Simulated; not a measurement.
# TeY, PBE: a self-consistent calculation at fixed positions

Program: an electronic-structure code (development build), plane waves with its own PAW datasets. The cell is a known structure type with other elements put in, then strained and with its atoms displaced. It was generated, and needn't be a real material.

## Input

Lengths are in Å, energies in eV and positions fractional. Keys for the starting density, mixing and convergence are left out.

```yaml
crystal:
  lattice:
    - [-0.030197, 3.105837, 3.267119]
    - [3.628025, -0.056597, 3.293519]
    - [3.605363, 3.109575, -0.033935]
  atoms:
    - { symbol: Te, position: [0.002036, 0.995814, 0.990297] }
    - { symbol: "Y", position: [0.465737, 0.5136, 0.506799] }
kpoints:
  mp_grid: { grid: [5, 5, 5], shift: [0.0, 0.0, 0.0] }
magnetization:
  spin_polarized: false
scf:
  occupations: { method: fermi_dirac }
  lower_state_search: "off"
hamiltonian:
  pseudopotentials: { kind: paw }
  xc: pbe
basis:
  ecutwfc: 420
```

## Result

- Free energy: -10830.6884 eV per cell, -5415.3442 eV per atom (its zero depends on the PAW datasets)
- Energy extrapolated to zero smearing: -10830.6632 eV per cell
- Valence electrons: 27
- k-points at the start of the run: 63
- Spin: not polarised

Electrons near each atom are the smooth valence density's integral over a sphere (radii in Å: Te 1.40, Y 1.40). The spheres may overlap, only waves up to 11 Å⁻¹ are summed, and the values aren't ionic charges.

| Atom | Electrons |
|---|---|
| Te 1 | 14.14 |
| Y 2 | 8.71 |

Long-wave Fourier components of the smooth valence density, as its integral over the cell times exp(-iG·r), in electrons:

| h k l | d, Å | Re | Im |
|---|---|---|---|
| 0 1 0 | 3.896 | 4.80 | 0.88 |
| 0 0 1 | 3.861 | 4.75 | 0.98 |
| 1 0 0 | 3.849 | 4.92 | -1.58 |
| 1 1 1 | 3.804 | 4.74 | 0.27 |
| 0 1 1 | 3.631 | 17.1 | 0.13 |
| 1 1 0 | 3.297 | 15.8 | 0.88 |
| 1 0 1 | 3.135 | 14.9 | 1.39 |
| 1 0 -1 | 2.444 | 11.6 | 0.48 |
| 1 2 1 | 2.438 | 11.6 | 0.77 |
| 1 -1 0 | 2.392 | 11.2 | 0.87 |
| 1 1 2 | 2.355 | 11.1 | 1.15 |
| 0 1 -1 | 2.294 | 10.7 | -0.40 |
| 2 1 1 | 2.251 | 10.3 | 1.47 |
| 0 2 1 | 2.150 | 3.23 | 1.43 |

This state isn't known to be the ground state.
